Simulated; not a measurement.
# As2Cd6, PBE: a self-consistent calculation at fixed positions

Program: an electronic-structure code (development build), plane waves with its own PAW datasets. The cell is a known structure type with other elements put in, at an estimated volume. It was generated, and needn't be a real material.

## Input

Lengths are in Å, energies in eV and positions fractional. Keys for the starting density, mixing and convergence are left out.

```yaml
crystal:
  lattice:
    - [5.183544, 0.0, 0.0]
    - [-2.591772, 4.489081, 0.0]
    - [0.0, 0.0, 9.163989]
  atoms:
    - { symbol: As, position: [0.3333, 0.6667, 0.25] }
    - { symbol: As, position: [0.6666, 0.3333, 0.75] }
    - { symbol: Cd, position: [0.0, 0.0, 0.25] }
    - { symbol: Cd, position: [0.0, 0.0, 0.75] }
    - { symbol: Cd, position: [0.3333, 0.6667, 0.583] }
    - { symbol: Cd, position: [0.6666, 0.3333, 0.083] }
    - { symbol: Cd, position: [0.3333, 0.6667, 0.917] }
    - { symbol: Cd, position: [0.6667, 0.3334, 0.417] }
kpoints:
  mp_grid: { grid: [4, 4, 2], shift: [0.0, 0.0, 0.5] }
magnetization:
  spin_polarized: false
scf:
  occupations: { method: fermi_dirac }
  lower_state_search: "off"
hamiltonian:
  pseudopotentials: { kind: paw }
  xc: pbe
basis:
  ecutwfc: 420
```

## Result

- Free energy: -59237.7419 eV per cell, -7404.7177 eV per atom (its zero depends on the PAW datasets)
- Energy extrapolated to zero smearing: -59237.6907 eV per cell
- Valence electrons: 150
- k-points at the start of the run: 16
- Spin: not polarised

Electrons near each atom are the smooth valence density's integral over a sphere (radii in Å: As 1.40, Cd 1.40). The spheres may overlap, only waves up to 11 Å⁻¹ are summed, and the values aren't ionic charges.

| Atom | Electrons |
|---|---|
| As 1 | 13.70 |
| As 2 | 13.70 |
| Cd 3 | 18.58 |
| Cd 4 | 18.58 |
| Cd 5 | 18.60 |
| Cd 6 | 18.60 |
| Cd 7 | 18.60 |
| Cd 8 | 18.60 |

Long-wave Fourier components of the smooth valence density, as its integral over the cell times exp(-iG·r), in electrons:

| h k l | d, Å | Re | Im |
|---|---|---|---|
| 0 0 2 | 4.582 | -24.4 | 0.00 |
| 0 1 0 | 4.489 | -12.3 | 0.01 |
| 1 0 0 | 4.489 | -12.3 | -0.01 |
| 1 -1 0 | 4.489 | -12.3 | -0.01 |
| 0 1 1 | 4.031 | -6.84 | 0.00 |
| 0 1 -1 | 4.031 | 6.85 | -0.01 |
| 1 0 1 | 4.031 | 6.84 | -0.01 |
| 1 0 -1 | 4.031 | -6.86 | 0.00 |
| 1 -1 1 | 4.031 | -6.85 | 0.00 |
| 1 -1 -1 | 4.031 | 6.85 | 0.00 |
| 0 1 2 | 3.207 | -31.8 | 0.00 |
| 0 1 -2 | 3.207 | -31.8 | 0.01 |
| 1 0 2 | 3.207 | -31.8 | 0.01 |
| 1 0 -2 | 3.207 | -31.8 | -0.01 |

This state isn't known to be the ground state.
